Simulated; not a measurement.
# Hg5La, revPBE: a self-consistent calculation at fixed positions

Program: an electronic-structure code (development build), plane waves with its own PAW datasets. The cell is disordered. It was generated, and needn't be a real material.

## Input

Lengths are in Å, energies in eV and positions fractional. Keys for the starting density, mixing and convergence are left out.

```yaml
crystal:
  lattice:
    - [6.211454, -0.519541, 0.963288]
    - [0.161346, 6.029518, 1.476906]
    - [0.033091, 0.150088, 4.704828]
  atoms:
    - { symbol: Hg, position: [0.929902, 0.749427, 0.400749] }
    - { symbol: Hg, position: [0.431619, 0.706912, 0.517239] }
    - { symbol: Hg, position: [0.16725, 0.113351, 0.936965] }
    - { symbol: Hg, position: [0.693592, 0.481807, 0.131666] }
    - { symbol: Hg, position: [0.236195, 0.499864, 0.133612] }
    - { symbol: La, position: [0.683623, 0.076126, 0.783317] }
kpoints:
  mp_grid: { grid: [3, 3, 4], shift: [0.0, 0.5, 0.0] }
magnetization:
  spin_polarized: false
scf:
  occupations: { method: fermi_dirac, width: 0.0392 }
  lower_state_search: "off"
hamiltonian:
  pseudopotentials: { kind: paw }
  xc: revpbe
basis:
  ecutwfc: 420
```

## Result

- Free energy: -75376.4757 eV per cell, -12562.7459 eV per atom (its zero depends on the PAW datasets)
- Energy extrapolated to zero smearing: -75376.4637 eV per cell
- Valence electrons: 111
- k-points at the start of the run: 19
- Spin: not polarised

Electrons near each atom are the smooth valence density's integral over a sphere (radii in Å: Hg 1.40, La 1.40). The spheres may overlap, only waves up to 11 Å⁻¹ are summed, and the values aren't ionic charges.

| Atom | Electrons |
|---|---|
| Hg 1 | 18.60 |
| Hg 2 | 18.58 |
| Hg 3 | 18.58 |
| Hg 4 | 18.61 |
| Hg 5 | 18.60 |
| La 6 | 8.11 |

Long-wave Fourier components of the smooth valence density, as its integral over the cell times exp(-iG·r), in electrons:

| h k l | d, Å | Re | Im |
|---|---|---|---|
| 1 0 0 | 6.216 | 0.77 | -8.71 |
| 0 1 0 | 5.969 | -19.2 | 17.3 |
| 0 0 1 | 4.470 | 8.71 | -18.7 |
| 1 -1 0 | 4.449 | 16.6 | 0.44 |
| 1 1 0 | 4.176 | 6.34 | -5.32 |
| 0 1 1 | 4.170 | 7.95 | -6.28 |
| 1 0 1 | 3.958 | 9.95 | -16.3 |
| 1 1 1 | 3.659 | 7.31 | -10.7 |
| 1 0 -1 | 3.370 | 2.04 | -4.32 |
| 1 -1 -1 | 3.296 | 19.0 | -3.14 |
| 0 1 -1 | 3.182 | -14.5 | -59.1 |
| 2 0 0 | 3.108 | -15.2 | -5.11 |
| 1 -1 1 | 3.027 | 0.77 | -9.48 |
| 0 2 0 | 2.985 | 5.50 | -19.1 |

This state isn't known to be the ground state.
